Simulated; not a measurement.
# ReTi, a composed functional: a self-consistent calculation at fixed positions

Program: an electronic-structure code (development build), plane waves with its own PAW datasets. The cell matches entry 1523516 of the Crystallography Open Database, at 0.998 times its volume per atom.

## Input

Lengths are in Å, energies in eV and positions fractional. Keys for the starting density, mixing and convergence are left out.

```yaml
crystal:
  lattice:
    - [3.116386, 0.0, 0.0]
    - [0.0, 3.116386, 0.0]
    - [0.0, 0.0, 3.116386]
  atoms:
    - { symbol: Re, position: [0.0, 0.0, 0.0], spin: 2.0 }
    - { symbol: Ti, position: [0.5, 0.5, 0.5], spin: 1.0 }
kpoints:
  mp_grid: { grid: [4, 4, 4], shift: [0, 0, 0] }
magnetization:
  spin_polarized: true
scf:
  occupations: { method: fermi_dirac }
hamiltonian:
  pseudopotentials: { kind: paw }
  xc:
    exchange: pbe
    correlation: pbe
    exx: [{ coeff: 0.312, omega: 0.878 }, { coeff: 0.046 }]
basis:
  ecutwfc: 420
```

## Result

The hybrid ran on the mesh above. Its free energy and density were then corrected to a 6×6×6 mesh, by adding the change that a PBE run showed between the two meshes.

- Free energy: -13369.3070 eV per cell, -6684.6535 eV per atom (its zero depends on the PAW datasets)
- Valence electrons: 27
- k-points at the start of the run: 10
- Spin: collinear, with every site's spin moment under 0.01 μB

Electrons near each atom are the smooth valence density's integral over a sphere (radii in Å: Re 1.40, Ti 1.40). The spheres may overlap, only waves up to 11 Å⁻¹ are summed, and the values aren't ionic charges.

| Atom | Electrons |
|---|---|
| Re 1 | 13.79 |
| Ti 2 | 11.30 |

Long-wave Fourier components of the smooth valence density, as its integral over the cell times exp(-iG·r), in electrons:

| h k l | d, Å | Re | Im |
|---|---|---|---|
| 0 0 1 | 3.116 | 1.07 | 0.00 |
| 0 1 0 | 3.116 | 1.07 | 0.00 |
| 1 0 0 | 3.116 | 1.07 | 0.00 |
| 0 1 1 | 2.204 | 10.7 | 0.00 |
| 0 1 -1 | 2.204 | 10.7 | 0.00 |
| 1 0 1 | 2.204 | 10.7 | 0.00 |
| 1 0 -1 | 2.204 | 10.7 | 0.00 |
| 1 1 0 | 2.204 | 10.7 | 0.00 |
| 1 -1 0 | 2.204 | 10.7 | 0.00 |
| 1 1 1 | 1.799 | -0.51 | 0.00 |
| 1 1 -1 | 1.799 | -0.51 | 0.00 |
| 1 -1 1 | 1.799 | -0.51 | 0.00 |
| 1 -1 -1 | 1.799 | -0.51 | 0.00 |
| 0 0 2 | 1.558 | 5.67 | 0.00 |

This state isn't known to be the ground state.
